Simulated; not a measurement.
# Se4Ca6Au2, r2SCAN with spin-orbit coupling: a self-consistent calculation at fixed positions

Program: an electronic-structure code (development build), plane waves with its own PAW datasets. The cell is a known structure type with other elements put in, then strained and with its atoms displaced. It was generated, and needn't be a real material.

## Input

Lengths are in Å, energies in eV and positions fractional. Keys for the starting density, mixing and convergence are left out.

```yaml
crystal:
  lattice:
    - [4.054607, 2.330525, 5.864261]
    - [-4.053487, 2.322253, 5.866769]
    - [-0.006604, -4.636215, 5.858956]
  atoms:
    - { symbol: Se, position: [0.131044, 0.126505, 0.137259] }
    - { symbol: Se, position: [0.351374, 0.356872, 0.371728] }
    - { symbol: Se, position: [0.880986, 0.857446, 0.868805] }
    - { symbol: Se, position: [0.635116, 0.654206, 0.621143] }
    - { symbol: Ca, position: [0.934438, 0.533186, 0.264175] }
    - { symbol: Ca, position: [0.253885, 0.976417, 0.53013] }
    - { symbol: Ca, position: [0.52495, 0.237221, 0.971396] }
    - { symbol: Ca, position: [0.024709, 0.442127, 0.74227] }
    - { symbol: Ca, position: [0.76247, 0.01288, 0.490323] }
    - { symbol: Ca, position: [0.463788, 0.744954, 0.059144] }
    - { symbol: Au, position: [0.990978, 0.026415, 0.010201] }
    - { symbol: Au, position: [0.473101, 0.520727, 0.489393] }
kpoints:
  mp_grid: { grid: [3, 3, 3], shift: [0.0, 0.0, 0.0] }
magnetization:
  noncollinear: true
  spin_orbit: true
scf:
  occupations: { method: fermi_dirac }
hamiltonian:
  pseudopotentials: { kind: paw_fr }
  xc: r2scan
basis:
  ecutwfc: 500
```

## Result

- Free energy: -59114.9694 eV per cell, -4926.2474 eV per atom (its zero depends on the PAW datasets)
- Energy extrapolated to zero smearing: -59114.8081 eV per cell
- Valence electrons: 162
- k-points at the start of the run: 14
- Spin: spinor wavefunctions, with every site's spin moment under 0.01 μB

Electrons near each atom are the smooth valence density's integral over a sphere (radii in Å: Se 1.40, Ca 1.40, Au 1.40). The spheres may overlap, only waves up to 11 Å⁻¹ are summed, and the values aren't ionic charges.

| Atom | Electrons |
|---|---|
| Se 1 | 15.50 |
| Se 2 | 15.23 |
| Se 3 | 15.15 |
| Se 4 | 15.17 |
| Ca 5 | 8.40 |
| Ca 6 | 8.42 |
| Ca 7 | 8.37 |
| Ca 8 | 8.42 |
| Ca 9 | 8.41 |
| Ca 10 | 8.41 |
| Au 11 | 18.21 |
| Au 12 | 18.01 |

Long-wave Fourier components of the smooth valence density, as its integral over the cell times exp(-iG·r), in electrons:

| h k l | d, Å | Re | Im |
|---|---|---|---|
| 1 0 0 | 6.515 | 2.46 | -1.97 |
| 0 1 0 | 6.508 | 2.92 | 0.31 |
| 0 0 1 | 6.470 | -3.09 | -3.51 |
| 1 1 1 | 5.863 | 1.08 | -3.49 |
| 0 1 1 | 5.482 | 19.1 | -4.25 |
| 1 0 1 | 5.473 | 16.7 | 4.90 |
| 1 1 0 | 5.464 | 13.1 | -4.35 |
| 1 -1 0 | 4.054 | 63.0 | 6.78 |
| 1 0 -1 | 4.032 | 60.6 | 0.87 |
| 0 1 -1 | 4.025 | 59.5 | -6.12 |
| 2 1 1 | 3.726 | -11.2 | -0.98 |
| 1 2 1 | 3.726 | -13.2 | -6.42 |
| 1 1 2 | 3.715 | -14.5 | 1.30 |
| 1 -1 -1 | 3.439 | -0.53 | -1.16 |

A later search on this cell and these settings reached a state 3.7 meV per atom lower, so the state above isn't the ground state.
